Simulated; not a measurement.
# Sc4Si8Rh3, r2SCAN: a self-consistent calculation at fixed positions

Program: an electronic-structure code (development build), plane waves with its own PAW datasets. The cell is a crystal's, with a point defect. It was generated, and needn't be a real material.

## Input

Lengths are in Å, energies in eV and positions fractional. Keys for the starting density, mixing and convergence are left out.

```yaml
crystal:
  lattice:
    - [6.144489, 0.01343, 0.075546]
    - [0.008591, 3.907742, -0.13085]
    - [0.114267, -0.309391, 9.624394]
  atoms:
    - { symbol: Sc, position: [0.235356, 0.30592, 0.300539] }
    - { symbol: Sc, position: [0.267056, 0.758233, 0.805751] }
    - { symbol: Sc, position: [0.763014, 0.268124, 0.199034] }
    - { symbol: Sc, position: [0.784045, 0.757635, 0.668596] }
    - { symbol: Si, position: [0.212759, 0.258886, 0.049165] }
    - { symbol: Si, position: [0.262584, 0.734279, 0.529033] }
    - { symbol: Si, position: [0.730915, 0.244512, 0.446677] }
    - { symbol: Si, position: [0.749058, 0.734051, 0.959647] }
    - { symbol: Rh, position: [0.559417, 0.230875, 0.910845] }
    - { symbol: Rh, position: [0.913889, 0.757201, 0.413316] }
    - { symbol: Rh, position: [0.392703, 0.783082, 0.101703] }
    - { symbol: Si, position: [0.943024, 0.263721, 0.861249] }
    - { symbol: Si, position: [0.538267, 0.735658, 0.36066] }
    - { symbol: Si, position: [0.433348, 0.27106, 0.657185] }
    - { symbol: Si, position: [0.027124, 0.744789, 0.17931] }
kpoints:
  mp_grid: { grid: [3, 5, 2], shift: [0.0, 0.5, 0.5] }
magnetization:
  spin_polarized: false
scf:
  occupations: { method: gaussian, width: 0.0171 }
  lower_state_search: "off"
hamiltonian:
  pseudopotentials: { kind: paw }
  xc: r2scan
basis:
  ecutwfc: 500
```

## Result

- Free energy: -32928.9974 eV per cell, -2195.2665 eV per atom (its zero depends on the PAW datasets)
- Energy extrapolated to zero smearing: -32928.9966 eV per cell
- Valence electrons: 127
- k-points at the start of the run: 15
- Spin: not polarised

Electrons near each atom are the smooth valence density's integral over a sphere (radii in Å: Sc 1.40, Si 1.40, Rh 1.40). The spheres may overlap, only waves up to 11 Å⁻¹ are summed, and the values aren't ionic charges.

| Atom | Electrons |
|---|---|
| Sc 1 | 9.96 |
| Sc 2 | 9.75 |
| Sc 3 | 9.92 |
| Sc 4 | 9.61 |
| Si 5 | 4.06 |
| Si 6 | 3.61 |
| Si 7 | 4.08 |
| Si 8 | 3.85 |
| Rh 9 | 16.74 |
| Rh 10 | 17.00 |
| Rh 11 | 16.77 |
| Si 12 | 3.69 |
| Si 13 | 3.87 |
| Si 14 | 3.50 |
| Si 15 | 4.02 |

Long-wave Fourier components of the smooth valence density, as its integral over the cell times exp(-iG·r), in electrons:

| h k l | d, Å | Re | Im |
|---|---|---|---|
| 0 0 1 | 9.607 | 11.0 | -11.4 |
| 1 0 0 | 6.143 | -10.1 | 3.76 |
| 1 0 1 | 5.234 | -29.1 | -18.3 |
| 1 0 -1 | 5.119 | -22.2 | -1.88 |
| 0 0 2 | 4.803 | -3.22 | 10.9 |
| 0 1 0 | 3.901 | 0.89 | 13.0 |
| 1 0 2 | 3.829 | -7.91 | 11.3 |
| 1 0 -2 | 3.740 | -1.53 | -1.41 |
| 0 1 -1 | 3.700 | 6.22 | -15.9 |
| 0 1 1 | 3.535 | 0.31 | -10.1 |
| 1 1 0 | 3.302 | 2.94 | 12.0 |
| 1 -1 0 | 3.285 | -8.53 | -9.95 |
| 0 0 3 | 3.202 | -3.73 | -6.44 |
| 1 -1 1 | 3.176 | -15.0 | 4.60 |

This state isn't known to be the ground state.
